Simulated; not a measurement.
# W, PBE with spin-orbit coupling: a self-consistent calculation at fixed positions

Program: an electronic-structure code (development build), plane waves with its own PAW datasets. The cell matches entry 9006501 of the Crystallography Open Database, at 0.980 times its volume per atom.

## Input

Lengths are in Å, energies in eV and positions fractional. Keys for the starting density, mixing and convergence are left out.

```yaml
crystal:
  lattice:
    - [-1.59070794, 1.59070794, 1.59070794]
    - [1.59070794, -1.59070794, 1.59070794]
    - [1.59070794, 1.59070794, -1.59070794]
  atoms:
    - { symbol: W, position: [0.0, 0.0, 0.0], spin: 1, spin_axis: [0.57735, 0.57735, -0.57735] }
kpoints:
  mp_grid: { grid: [8, 8, 8], shift: [0.0, 0.0, 0.0] }
magnetization:
  noncollinear: true
  spin_orbit: true
scf:
  occupations: { method: fermi_dirac }
hamiltonian:
  pseudopotentials: { kind: paw_fr }
  xc: pbe
basis:
  ecutwfc: 420
```

## Result

- Free energy: -10409.4985 eV per cell, -10409.4985 eV per atom (its zero depends on the PAW datasets)
- Energy extrapolated to zero smearing: -10409.4949 eV per cell
- Valence electrons: 14
- k-points at the start of the run: 65
- Spin: spinor wavefunctions, with every site's spin moment under 0.01 μB

Electrons near each atom are the smooth valence density's integral over a sphere (radii in Å: W 1.40). The spheres may overlap, only waves up to 11 Å⁻¹ are summed, and the values aren't ionic charges.

| Atom | Electrons |
|---|---|
| W 1 | 12.63 |

Long-wave Fourier components of the smooth valence density, as its integral over the cell times exp(-iG·r), in electrons:

| h k l | d, Å | Re | Im |
|---|---|---|---|
| 0 0 1 | 2.250 | 4.82 | 0.00 |
| 0 1 0 | 2.250 | 4.82 | 0.00 |
| 0 1 -1 | 2.250 | 4.82 | 0.00 |
| 1 0 0 | 2.250 | 4.82 | 0.00 |
| 1 0 -1 | 2.250 | 4.82 | 0.00 |
| 1 -1 0 | 2.250 | 4.82 | 0.00 |
| 1 1 -1 | 1.591 | 2.16 | 0.00 |
| 1 -1 1 | 1.591 | 2.16 | 0.00 |
| 1 -1 -1 | 1.591 | 2.16 | 0.00 |
| 0 1 1 | 1.299 | 1.04 | 0.00 |
| 0 1 -2 | 1.299 | 1.04 | 0.00 |
| 1 0 1 | 1.299 | 1.04 | 0.00 |
| 1 0 -2 | 1.299 | 1.04 | 0.00 |
| 1 -2 0 | 1.299 | 1.04 | 0.00 |

This state isn't known to be the ground state.
